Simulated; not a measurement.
# Fe2Se4, PBE: a self-consistent calculation at fixed positions

Program: an electronic-structure code (development build), plane waves with its own PAW datasets. The cell is strained, with displaced atoms. It was generated, and needn't be a real material.

## Input

Lengths are in Å, energies in eV and positions fractional. Keys for the starting density, mixing and convergence are left out.

```yaml
crystal:
  lattice:
    - [3.551792, -0.000924, 0.000196]
    - [-0.001238, 4.762642, 0.001409]
    - [0.000314, 0.00168, 5.683965]
  atoms:
    - { symbol: Fe, position: [0.006289, 0.004661, 0.005299] }
    - { symbol: Fe, position: [0.501011, 0.499624, 0.48982] }
    - { symbol: Se, position: [0.00923, 0.213899, 0.368363] }
    - { symbol: Se, position: [0.507729, 0.283834, 0.8714] }
    - { symbol: Se, position: [0.992446, 0.787279, 0.624126] }
    - { symbol: Se, position: [0.506646, 0.706933, 0.129001] }
kpoints:
  mp_grid: { grid: [5, 4, 3], shift: [0.5, 0.5, 0.5] }
magnetization:
  spin_polarized: false
scf:
  occupations: { method: cold, width: 0.037 }
  lower_state_search: "off"
hamiltonian:
  pseudopotentials: { kind: paw }
  xc: pbe
total_charge: -1
basis:
  ecutwfc: 420
```

## Result

- Free energy: -30824.1438 eV per cell, -5137.3573 eV per atom (its zero depends on the PAW datasets)
- Energy extrapolated to zero smearing: -30824.1435 eV per cell
- Valence electrons: 97
- k-points at the start of the run: 30
- Spin: not polarised

Electrons near each atom are the smooth valence density's integral over a sphere (radii in Å: Fe 1.40, Se 1.40). The spheres may overlap, only waves up to 11 Å⁻¹ are summed, and the values aren't ionic charges.

| Atom | Electrons |
|---|---|
| Fe 1 | 16.43 |
| Fe 2 | 16.47 |
| Se 3 | 15.43 |
| Se 4 | 15.37 |
| Se 5 | 15.35 |
| Se 6 | 15.41 |

Long-wave Fourier components of the smooth valence density, as its integral over the cell times exp(-iG·r), in electrons:

| h k l | d, Å | Re | Im |
|---|---|---|---|
| 0 0 1 | 5.684 | -0.09 | -1.90 |
| 0 1 0 | 4.763 | -0.29 | -0.65 |
| 0 1 1 | 3.652 | 17.6 | -0.01 |
| 0 1 -1 | 3.650 | 17.5 | -1.74 |
| 1 0 0 | 3.552 | -0.02 | 0.53 |
| 1 0 1 | 3.012 | -7.89 | 0.24 |
| 1 0 -1 | 3.012 | -6.12 | 0.18 |
| 1 -1 0 | 2.848 | 33.1 | -0.59 |
| 1 1 0 | 2.846 | 31.1 | -0.93 |
| 0 0 2 | 2.842 | 20.5 | 0.65 |
| 1 -1 -1 | 2.546 | -27.5 | 2.20 |
| 1 -1 1 | 2.546 | 26.3 | -2.08 |
| 1 1 1 | 2.546 | -26.4 | -1.75 |
| 1 1 -1 | 2.545 | 28.1 | -0.27 |

This state isn't known to be the ground state.
